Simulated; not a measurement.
# TbRbS2, PBE: a self-consistent calculation at fixed positions

Program: an electronic-structure code (development build), plane waves with its own PAW datasets. The cell is a known structure type with other elements put in, then strained and with its atoms displaced. It was generated, and needn't be a real material.

## Input

Lengths are in Å, energies in eV and positions fractional. Keys for the starting density, mixing and convergence are left out.

```yaml
crystal:
  lattice:
    - [4.073578, 0.146237, -0.100839]
    - [-1.910143, 3.612372, 0.169586]
    - [-2.184286, 1.414253, 7.448082]
  atoms:
    - { symbol: Tb, position: [0.504244, 0.507539, 0.477897] }
    - { symbol: Rb, position: [0.009481, 0.997801, 0.011824] }
    - { symbol: S, position: [0.208414, 0.768604, 0.689906] }
    - { symbol: S, position: [0.765569, 0.119739, 0.328022] }
kpoints:
  mp_grid: { grid: [5, 5, 3], shift: [0.0, 0.0, 0.0] }
magnetization:
  spin_polarized: false
scf:
  occupations: { method: fermi_dirac }
  lower_state_search: "off"
hamiltonian:
  pseudopotentials: { kind: paw }
  xc: pbe
basis:
  ecutwfc: 420
```

## Result

- Free energy: -15015.9580 eV per cell, -3753.9895 eV per atom (its zero depends on the PAW datasets)
- Energy extrapolated to zero smearing: -15015.5670 eV per cell
- Valence electrons: 40
- k-points at the start of the run: 38
- Spin: not polarised

Electrons near each atom are the smooth valence density's integral over a sphere (radii in Å: Tb 1.40, Rb 1.40, S 1.32). The spheres may overlap, only waves up to 11 Å⁻¹ are summed, and the values aren't ionic charges.

| Atom | Electrons |
|---|---|
| Tb 1 | 16.99 |
| Rb 2 | 7.48 |
| S 3 | 5.28 |
| S 4 | 5.53 |

Long-wave Fourier components of the smooth valence density, as its integral over the cell times exp(-iG·r), in electrons:

| h k l | d, Å | Re | Im |
|---|---|---|---|
| 0 0 1 | 7.338 | -13.8 | -2.62 |
| 0 0 2 | 3.669 | 13.2 | 3.43 |
| 1 0 0 | 3.611 | -6.78 | 0.18 |
| 0 1 0 | 3.581 | -4.94 | 1.80 |
| 0 1 1 | 3.559 | 11.4 | -1.19 |
| 1 0 -1 | 3.495 | 11.2 | -2.99 |
| 1 -1 -1 | 3.450 | -9.16 | 1.77 |
| 1 -1 0 | 3.220 | 12.2 | 1.23 |
| 1 0 1 | 3.034 | 20.4 | 0.87 |
| 1 -1 -2 | 3.032 | 20.9 | -3.52 |
| 0 1 -1 | 2.960 | 18.4 | -0.44 |
| 0 1 2 | 2.922 | -5.24 | -2.65 |
| 1 0 -2 | 2.838 | -3.77 | 4.29 |
| 1 -1 1 | 2.617 | -3.53 | -3.31 |

This state isn't known to be the ground state.
